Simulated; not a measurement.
# As2Ir2, r2SCAN: a self-consistent calculation at fixed positions

Program: an electronic-structure code (development build), plane waves with its own PAW datasets. The cell is a known structure type with other elements put in, at an estimated volume. It was generated, and needn't be a real material.

## Input

Lengths are in Å, energies in eV and positions fractional. Keys for the starting density, mixing and convergence are left out.

```yaml
crystal:
  lattice:
    - [4.469044, 0.0, 0.0]
    - [0.0, 4.469044, 0.0]
    - [0.0, 0.0, 3.749765]
  atoms:
    - { symbol: As, position: [0.0, 0.5, 0.5] }
    - { symbol: As, position: [0.5, 0.0, 0.5] }
    - { symbol: Ir, position: [0.0, 0.0, 0.0] }
    - { symbol: Ir, position: [0.5, 0.5, 0.0] }
kpoints:
  mp_grid: { grid: [4, 4, 5], shift: [0.5, 0.5, 0.0] }
magnetization:
  spin_polarized: false
scf:
  occupations: { method: gaussian, width: 0.0245 }
  lower_state_search: "off"
hamiltonian:
  pseudopotentials: { kind: paw }
  xc: r2scan
basis:
  ecutwfc: 500
```

## Result

- Free energy: -33623.8286 eV per cell, -8405.9571 eV per atom (its zero depends on the PAW datasets)
- Energy extrapolated to zero smearing: -33623.8286 eV per cell
- Valence electrons: 64
- k-points at the start of the run: 9
- Spin: not polarised

Electrons near each atom are the smooth valence density's integral over a sphere (radii in Å: As 1.40, Ir 1.40). The spheres may overlap, only waves up to 11 Å⁻¹ are summed, and the values aren't ionic charges.

| Atom | Electrons |
|---|---|
| As 1 | 13.78 |
| As 2 | 13.78 |
| Ir 3 | 15.62 |
| Ir 4 | 15.62 |

Long-wave Fourier components of the smooth valence density, as its integral over the cell times exp(-iG·r), in electrons:

| h k l | d, Å | Re | Im |
|---|---|---|---|
| 0 0 1 | 3.750 | 1.30 | 0.00 |
| 1 1 0 | 3.160 | 0.28 | 0.00 |
| 1 -1 0 | 3.160 | 0.28 | 0.00 |
| 1 1 1 | 2.416 | 32.3 | 0.00 |
| 1 1 -1 | 2.416 | 32.3 | 0.00 |
| 1 -1 1 | 2.416 | 32.3 | 0.00 |
| 1 -1 -1 | 2.416 | 32.3 | 0.00 |
| 0 2 0 | 2.235 | 29.6 | 0.00 |
| 2 0 0 | 2.235 | 29.6 | 0.00 |
| 0 2 1 | 1.919 | -3.13 | 0.00 |
| 0 2 -1 | 1.919 | -3.13 | 0.00 |
| 2 0 1 | 1.919 | -3.13 | 0.00 |
| 2 0 -1 | 1.919 | -3.13 | 0.00 |
| 0 0 2 | 1.875 | 23.3 | 0.00 |

This state isn't known to be the ground state.
